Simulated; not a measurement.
# Te4Au4I4, PBEsol: a self-consistent calculation at fixed positions

Program: an electronic-structure code (development build), plane waves with its own PAW datasets. The cell is a slab in vacuum. It was generated, and needn't be a real material.

## Input

Lengths are in Å, energies in eV and positions fractional. Keys for the starting density, mixing and convergence are left out.

```yaml
crystal:
  lattice:
    - [7.389936, 0.0, 0.0]
    - [-0.017015, 7.022111, 0.0]
    - [0.0, 0.0, 22.71077477]
  atoms:
    - { symbol: Te, position: [0.170476, 0.88733, 0.45518645] }
    - { symbol: Te, position: [0.585958, 0.466102, 0.37788727] }
    - { symbol: Te, position: [0.851984, 0.968896, 0.37427169] }
    - { symbol: Te, position: [0.329579, 0.374351, 0.474276] }
    - { symbol: Au, position: [0.101043, 0.216272, 0.40431211] }
    - { symbol: Au, position: [0.635334, 0.204657, 0.42545085] }
    - { symbol: Au, position: [0.844954, 0.700782, 0.4306669] }
    - { symbol: Au, position: [0.408947, 0.673664, 0.41445832] }
    - { symbol: I, position: [0.047611, 0.146136, 0.62572831] }
    - { symbol: I, position: [0.581629, 0.951604, 0.5128609] }
    - { symbol: I, position: [0.933944, 0.463645, 0.52250286] }
    - { symbol: I, position: [0.3798, 0.67276, 0.61421387] }
kpoints:
  mp_grid: { grid: [3, 3, 1], shift: [0.5, 0.0, 0.0] }
magnetization:
  spin_polarized: false
scf:
  occupations: { method: fermi_dirac }
  lower_state_search: "off"
hamiltonian:
  pseudopotentials: { kind: paw }
  xc: pbesol
efield:
  axis: 3
  dipole_correction: true
  amplitude: 0.109
basis:
  ecutwfc: 420
```

## Result

- Free energy: -109355.1971 eV per cell, -9112.9331 eV per atom (its zero depends on the PAW datasets)
- Energy extrapolated to zero smearing: -109355.0555 eV per cell
- Valence electrons: 208
- k-points at the start of the run: 5
- Spin: not polarised

Electrons near each atom are the smooth valence density's integral over a sphere (radii in Å: Te 1.40, Au 1.40, I 1.40). The spheres may overlap, only waves up to 11 Å⁻¹ are summed, and the values aren't ionic charges.

| Atom | Electrons |
|---|---|
| Te 1 | 14.14 |
| Te 2 | 15.12 |
| Te 3 | 14.46 |
| Te 4 | 14.12 |
| Au 5 | 17.93 |
| Au 6 | 18.35 |
| Au 7 | 18.11 |
| Au 8 | 18.45 |
| I 9 | 14.94 |
| I 10 | 15.03 |
| I 11 | 15.01 |
| I 12 | 14.95 |

Long-wave Fourier components of the smooth valence density, as its integral over the cell times exp(-iG·r), in electrons:

| h k l | d, Å | Re | Im |
|---|---|---|---|
| 0 0 1 | 22.711 | -177 | -39.0 |
| 0 0 2 | 11.355 | 99.3 | 65.7 |
| 0 0 3 | 7.570 | -14.3 | -73.0 |
| 1 0 0 | 7.390 | -1.81 | 0.04 |
| 1 0 1 | 7.027 | 20.4 | 6.66 |
| 1 0 -1 | 7.027 | -14.8 | -5.65 |
| 0 1 0 | 7.022 | -2.01 | -0.29 |
| 0 1 1 | 6.709 | 1.41 | 0.54 |
| 0 1 -1 | 6.709 | 4.51 | -2.20 |
| 1 0 2 | 6.194 | -27.7 | -10.3 |
| 1 0 -2 | 6.194 | 18.1 | 7.31 |
| 0 1 2 | 5.972 | -2.24 | 1.63 |
| 0 1 -2 | 5.972 | -7.22 | 4.60 |
| 0 0 4 | 5.678 | -41.9 | 61.4 |

This state isn't known to be the ground state.
